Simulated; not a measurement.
# O, a composed functional: a self-consistent calculation at fixed positions

Program: an electronic-structure code (development build), plane waves with its own PAW datasets. The system is an isolated atom, molecule or cluster in a periodic box.

## Input

Lengths are in Å, energies in eV and positions fractional. Keys for the starting density, mixing and convergence are left out.

```yaml
crystal:
  lattice:
    - [8.41655, 0.0, 0.0]
    - [0.0, 8.335075, 0.0]
    - [0.0, 0.0, 8.207544]
  atoms:
    - { symbol: O, position: [0.5, 0.5, 0.5], spin: 2.0 }
kpoints:
  mp_grid: { grid: [1, 1, 1], shift: [0.0, 0.0, 0.0] }
magnetization:
  spin_polarized: true
scf:
  occupations: { method: gaussian, width: 0.0258 }
hamiltonian:
  pseudopotentials: { kind: paw }
  xc: { exchange: r2scan, correlation: pbesol }
basis:
  ecutwfc: 500
```

## Result

- Free energy: -564.3045 eV per cell, -564.3045 eV per atom (its zero depends on the PAW datasets)
- Energy extrapolated to zero smearing: -564.3045 eV per cell
- Valence electrons: 6
- k-points at the start of the run: 1 (the crystal's symmetry wasn't imposed)
- Spin: collinear
- Total spin moment of the cell: about 2.0 μB

Electrons near each atom are the smooth valence density's integral over a sphere (radii in Å: O 0.95). The spheres may overlap, only waves up to 11 Å⁻¹ are summed, and the values aren't ionic charges. The spin moments are the program's own, from other spheres that don't overlap.

| Atom | Electrons | Spin moment, μB |
|---|---|---|
| O 1 | 5.05 | 2.00 |

Long-wave Fourier components of the smooth valence density, as its integral over the cell times exp(-iG·r), in electrons:

| h k l | d, Å | Re | Im |
|---|---|---|---|
| 1 0 0 | 8.417 | -5.73 | 0.00 |
| 0 1 0 | 8.335 | -5.72 | 0.00 |
| 0 0 1 | 8.207 | -5.68 | 0.00 |
| 1 1 0 | 5.922 | 5.45 | 0.00 |
| 1 -1 0 | 5.922 | 5.49 | 0.00 |
| 1 0 1 | 5.876 | 5.39 | 0.00 |
| 1 0 -1 | 5.876 | 5.48 | 0.00 |
| 0 1 1 | 5.848 | 5.38 | 0.00 |
| 0 1 -1 | 5.848 | 5.47 | 0.00 |
| 1 1 1 | 4.803 | -5.08 | 0.00 |
| 1 1 -1 | 4.803 | -5.25 | 0.00 |
| 1 -1 1 | 4.803 | -5.21 | 0.00 |
| 1 -1 -1 | 4.803 | -5.21 | 0.00 |
| 2 0 0 | 4.208 | 5.01 | 0.00 |

This state isn't known to be the ground state.
